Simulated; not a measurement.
# Pd12Hf4, PBE: a self-consistent calculation at fixed positions

Program: an electronic-structure code (development build), plane waves with its own PAW datasets. The cell is a slab in vacuum. It was generated, and needn't be a real material.

## Input

Lengths are in Å, energies in eV and positions fractional. Keys for the starting density, mixing and convergence are left out.

```yaml
crystal:
  lattice:
    - [7.23317, 0.0, 0.0]
    - [-3.943786, 6.156408, 0.0]
    - [0.0, 0.0, 22.06916188]
  atoms:
    - { symbol: Pd, position: [0.282427, 0.445924, 0.45714028] }
    - { symbol: Pd, position: [0.93805, 0.776475, 0.58846189] }
    - { symbol: Pd, position: [0.789401, 0.712933, 0.45208967] }
    - { symbol: Pd, position: [0.461498, 0.041984, 0.58438366] }
    - { symbol: Pd, position: [0.449987, 0.787351, 0.39020178] }
    - { symbol: Pd, position: [0.107852, 0.113826, 0.51867959] }
    - { symbol: Pd, position: [0.971137, 0.541476, 0.38515282] }
    - { symbol: Pd, position: [0.605043, 0.864014, 0.51949787] }
    - { symbol: Pd, position: [0.539947, 0.199805, 0.45279588] }
    - { symbol: Pd, position: [0.194504, 0.535619, 0.5857178] }
    - { symbol: Pd, position: [0.214261, 0.047617, 0.38693442] }
    - { symbol: Pd, position: [0.859294, 0.355372, 0.51994286] }
    - { symbol: Hf, position: [0.877008, 0.122509, 0.42352806] }
    - { symbol: Hf, position: [0.528432, 0.440161, 0.54462237] }
    - { symbol: Hf, position: [0.197089, 0.780476, 0.48716293] }
    - { symbol: Hf, position: [0.846131, 0.093077, 0.61484718] }
kpoints:
  mp_grid: { grid: [3, 3, 1], shift: [0.0, 0.0, 0.0] }
magnetization:
  spin_polarized: false
scf:
  occupations: { method: gaussian, width: 0.0179 }
  lower_state_search: "off"
hamiltonian:
  pseudopotentials: { kind: paw }
  xc: pbe
efield:
  axis: 3
  dipole_correction: true
  amplitude: 0.204
basis:
  ecutwfc: 420
```

## Result

- Free energy: -146559.3114 eV per cell, -9159.9570 eV per atom (its zero depends on the PAW datasets)
- Energy extrapolated to zero smearing: -146559.3087 eV per cell
- Valence electrons: 320
- k-points at the start of the run: 5
- Spin: not polarised

Electrons near each atom are the smooth valence density's integral over a sphere (radii in Å: Pd 1.40, Hf 1.40). The spheres may overlap, only waves up to 11 Å⁻¹ are summed, and the values aren't ionic charges.

| Atom | Electrons |
|---|---|
| Pd 1 | 17.46 |
| Pd 2 | 17.22 |
| Pd 3 | 17.31 |
| Pd 4 | 17.32 |
| Pd 5 | 17.20 |
| Pd 6 | 17.50 |
| Pd 7 | 17.14 |
| Pd 8 | 17.50 |
| Pd 9 | 17.46 |
| Pd 10 | 17.24 |
| Pd 11 | 17.18 |
| Pd 12 | 17.52 |
| Hf 13 | 23.90 |
| Hf 14 | 23.92 |
| Hf 15 | 23.96 |
| Hf 16 | 23.82 |

Long-wave Fourier components of the smooth valence density, as its integral over the cell times exp(-iG·r), in electrons:

| h k l | d, Å | Re | Im |
|---|---|---|---|
| 0 0 1 | 22.069 | -284 | -5.91 |
| 0 0 2 | 11.035 | 190 | 7.81 |
| 0 0 3 | 7.356 | -79.2 | -4.59 |
| 1 -1 0 | 6.380 | -15.7 | 17.1 |
| 0 1 0 | 6.156 | 23.6 | -0.22 |
| 1 -1 1 | 6.129 | 4.11 | -7.38 |
| 1 -1 -1 | 6.129 | 18.7 | -18.1 |
| 1 0 0 | 6.091 | 18.3 | 2.58 |
| 0 1 1 | 5.930 | -10.5 | 3.55 |
| 0 1 -1 | 5.930 | -23.7 | -2.31 |
| 1 0 1 | 5.871 | -25.1 | -2.30 |
| 1 0 -1 | 5.871 | 0.34 | -0.93 |
| 1 -1 2 | 5.523 | 6.79 | -5.84 |
| 1 -1 -2 | 5.523 | -9.22 | 9.45 |

This state isn't known to be the ground state.
